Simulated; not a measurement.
# Nd10Zn6, a composed functional +U: a self-consistent calculation at fixed positions

Program: an electronic-structure code (development build), plane waves with its own PAW datasets. The cell is a known structure type with other elements put in, at an estimated volume. It was generated, and needn't be a real material.

## Input

Lengths are in Å, energies in eV and positions fractional. Keys for the starting density, mixing and convergence are left out.

```yaml
crystal:
  lattice:
    - [4.276331, 7.40682, 0.0]
    - [-4.276331, 7.40682, 0.0]
    - [0.0, 0.0, 6.411936]
  atoms:
    - { symbol: Nd, position: [0.3333, 0.3334, 0.0] }
    - { symbol: Nd, position: [0.6666, 0.6667, 0.5] }
    - { symbol: Nd, position: [0.6667, 0.6666, 0.0] }
    - { symbol: Nd, position: [0.3334, 0.3333, 0.5] }
    - { symbol: Zn, position: [0.61, 0.39, 0.25] }
    - { symbol: Zn, position: [0.61, 0.0, 0.75] }
    - { symbol: Zn, position: [0.0, 0.61, 0.25] }
    - { symbol: Zn, position: [0.39, 0.61, 0.75] }
    - { symbol: Zn, position: [0.39, 0.0, 0.25] }
    - { symbol: Zn, position: [0.0, 0.39, 0.75] }
    - { symbol: Nd, position: [0.24, 0.76, 0.25] }
    - { symbol: Nd, position: [0.24, 0.0, 0.75] }
    - { symbol: Nd, position: [0.0, 0.24, 0.25] }
    - { symbol: Nd, position: [0.76, 0.24, 0.75] }
    - { symbol: Nd, position: [0.76, 0.0, 0.25] }
    - { symbol: Nd, position: [0.0, 0.76, 0.75] }
kpoints:
  mp_grid: { grid: [3, 3, 3], shift: [0.0, 0.0, 0.0] }
magnetization:
  spin_polarized: false
scf:
  occupations: { method: fermi_dirac, width: 0.0112 }
hamiltonian:
  pseudopotentials: { kind: paw }
  xc: { exchange: { slater: 0.13, rpw86: 0.87 }, correlation: lda }
  hubbard:
    projectors: all-electron-ortho-atomic
    sites: [{ species: Nd, l: f, u_eff: 3.01 }]
basis:
  ecutwfc: 420
```

## Result

- Free energy: -94338.2640 eV per cell, -5896.1415 eV per atom (its zero depends on the PAW datasets)
- Energy extrapolated to zero smearing: -94338.2573 eV per cell
- Valence electrons: 212
- k-points at the start of the run: 14 (the crystal's symmetry wasn't imposed)
- Spin: not polarised

Electrons near each atom are the smooth valence density's integral over a sphere (radii in Å: Nd 1.40, Zn 1.40). The spheres may overlap, only waves up to 11 Å⁻¹ are summed, and the values aren't ionic charges.

| Atom | Electrons |
|---|---|
| Nd 1 | 11.75 |
| Nd 2 | 11.74 |
| Nd 3 | 11.75 |
| Nd 4 | 11.74 |
| Zn 5 | 11.39 |
| Zn 6 | 11.40 |
| Zn 7 | 11.39 |
| Zn 8 | 11.39 |
| Zn 9 | 11.40 |
| Zn 10 | 11.39 |
| Nd 11 | 11.64 |
| Nd 12 | 11.65 |
| Nd 13 | 11.64 |
| Nd 14 | 11.64 |
| Nd 15 | 11.65 |
| Nd 16 | 11.64 |

Eigenvalues of the Hubbard occupation matrices (for one spin):

- Nd 1 4f: 0.00 0.01 0.01 0.01 0.01 0.79 0.92
- Nd 2 4f: 0.00 0.01 0.01 0.01 0.01 0.79 0.92
- Nd 3 4f: 0.00 0.01 0.01 0.01 0.01 0.79 0.92
- Nd 4 4f: 0.00 0.01 0.01 0.01 0.01 0.79 0.92
- Nd 11 4f: 0.00 0.00 0.00 0.00 0.01 0.78 0.95
- Nd 12 4f: 0.00 0.00 0.00 0.00 0.01 0.78 0.95
- Nd 13 4f: 0.00 0.00 0.00 0.00 0.01 0.78 0.95
- Nd 14 4f: 0.00 0.00 0.00 0.00 0.01 0.78 0.95
- Nd 15 4f: 0.00 0.00 0.00 0.00 0.01 0.78 0.95
- Nd 16 4f: 0.00 0.00 0.00 0.00 0.01 0.78 0.95

Long-wave Fourier components of the smooth valence density, as its integral over the cell times exp(-iG·r), in electrons:

| h k l | d, Å | Re | Im |
|---|---|---|---|
| 1 0 0 | 7.407 | -9.12 | 0.00 |
| 0 1 0 | 7.407 | -9.12 | 0.00 |
| 1 1 0 | 7.407 | -9.11 | 0.00 |
| 0 1 -1 | 4.848 | -0.02 | 0.00 |
| 1 0 -1 | 4.848 | 0.02 | 0.00 |
| 1 -1 0 | 4.276 | -5.70 | 0.00 |
| 2 1 0 | 4.276 | -5.70 | 0.00 |
| 1 2 0 | 4.276 | -5.70 | 0.00 |
| 2 0 0 | 3.703 | -6.92 | 0.00 |
| 0 2 0 | 3.703 | -6.92 | 0.00 |
| 2 2 0 | 3.703 | -6.96 | 0.00 |
| 1 -1 1 | 3.558 | -12.1 | 0.00 |
| 1 -1 -1 | 3.558 | 12.1 | 0.00 |
| 2 1 1 | 3.558 | 12.1 | 0.00 |

A later search on this cell and these settings reached a lower state, so the state above isn't the ground state.
